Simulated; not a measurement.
# Cs2Zr2Cu2S6, PBE: a self-consistent calculation at fixed positions

Program: an electronic-structure code (development build), plane waves with its own PAW datasets. The cell is a known structure type with other elements put in, then strained and with its atoms displaced. It was generated, and needn't be a real material.

## Input

Lengths are in Å, energies in eV and positions fractional. Keys for the starting density, mixing and convergence are left out.

```yaml
crystal:
  lattice:
    - [3.712727, -0.061601, -0.058193]
    - [1.981374, -7.456284, 0.003648]
    - [0.152303, 0.04223, -9.684373]
  atoms:
    - { symbol: Cs, position: [0.747165, 0.51614, 0.753514] }
    - { symbol: Cs, position: [0.243681, 0.482182, 0.248841] }
    - { symbol: Zr, position: [0.981034, 0.995371, 0.00089] }
    - { symbol: Zr, position: [0.010287, 0.005663, 0.497804] }
    - { symbol: Cu, position: [0.46968, 0.072523, 0.759258] }
    - { symbol: Cu, position: [0.535178, 0.930529, 0.248777] }
    - { symbol: S, position: [0.397623, 0.226011, 0.952425] }
    - { symbol: S, position: [0.61241, 0.776083, 0.448001] }
    - { symbol: S, position: [0.607892, 0.778894, 0.05253] }
    - { symbol: S, position: [0.3885, 0.227475, 0.551977] }
    - { symbol: S, position: [0.046998, 0.877046, 0.756286] }
    - { symbol: S, position: [0.936726, 0.125961, 0.251275] }
kpoints:
  mp_grid: { grid: [5, 3, 2], shift: [0.5, 0.5, 0.0] }
magnetization:
  spin_polarized: false
scf:
  occupations: { method: fermi_dirac }
  lower_state_search: "off"
hamiltonian:
  pseudopotentials: { kind: paw }
  xc: pbe
basis:
  ecutwfc: 420
```

## Result

- Free energy: -38386.7845 eV per cell, -3198.8987 eV per atom (its zero depends on the PAW datasets)
- Energy extrapolated to zero smearing: -38386.7837 eV per cell
- Valence electrons: 116
- k-points at the start of the run: 16
- Spin: not polarised

Electrons near each atom are the smooth valence density's integral over a sphere (radii in Å: Cs 1.40, Zr 1.40, Cu 1.40, S 1.32). The spheres may overlap, only waves up to 11 Å⁻¹ are summed, and the values aren't ionic charges.

| Atom | Electrons |
|---|---|
| Cs 1 | 6.73 |
| Cs 2 | 6.73 |
| Zr 3 | 10.13 |
| Zr 4 | 10.05 |
| Cu 5 | 18.94 |
| Cu 6 | 18.98 |
| S 7 | 5.52 |
| S 8 | 5.48 |
| S 9 | 5.54 |
| S 10 | 5.47 |
| S 11 | 5.52 |
| S 12 | 5.51 |

Long-wave Fourier components of the smooth valence density, as its integral over the cell times exp(-iG·r), in electrons:

| h k l | d, Å | Re | Im |
|---|---|---|---|
| 0 0 1 | 9.681 | 1.67 | -0.41 |
| 0 1 0 | 7.422 | 49.7 | -0.58 |
| 0 1 -1 | 5.918 | -11.8 | 0.73 |
| 0 1 1 | 5.863 | 14.0 | -0.07 |
| 0 0 2 | 4.840 | -22.2 | 2.25 |
| 0 1 -2 | 4.072 | -8.26 | -1.58 |
| 0 1 2 | 4.037 | -7.18 | 1.80 |
| 0 2 0 | 3.711 | 28.9 | -0.02 |
| 1 1 0 | 3.628 | -21.5 | 1.59 |
| 1 0 0 | 3.571 | -20.8 | 1.30 |
| 0 2 -1 | 3.476 | -19.5 | 0.88 |
| 0 2 1 | 3.454 | 21.0 | 0.05 |
| 1 1 1 | 3.429 | -6.06 | 2.40 |
| 1 0 1 | 3.386 | 2.41 | 0.92 |

This state isn't known to be the ground state.
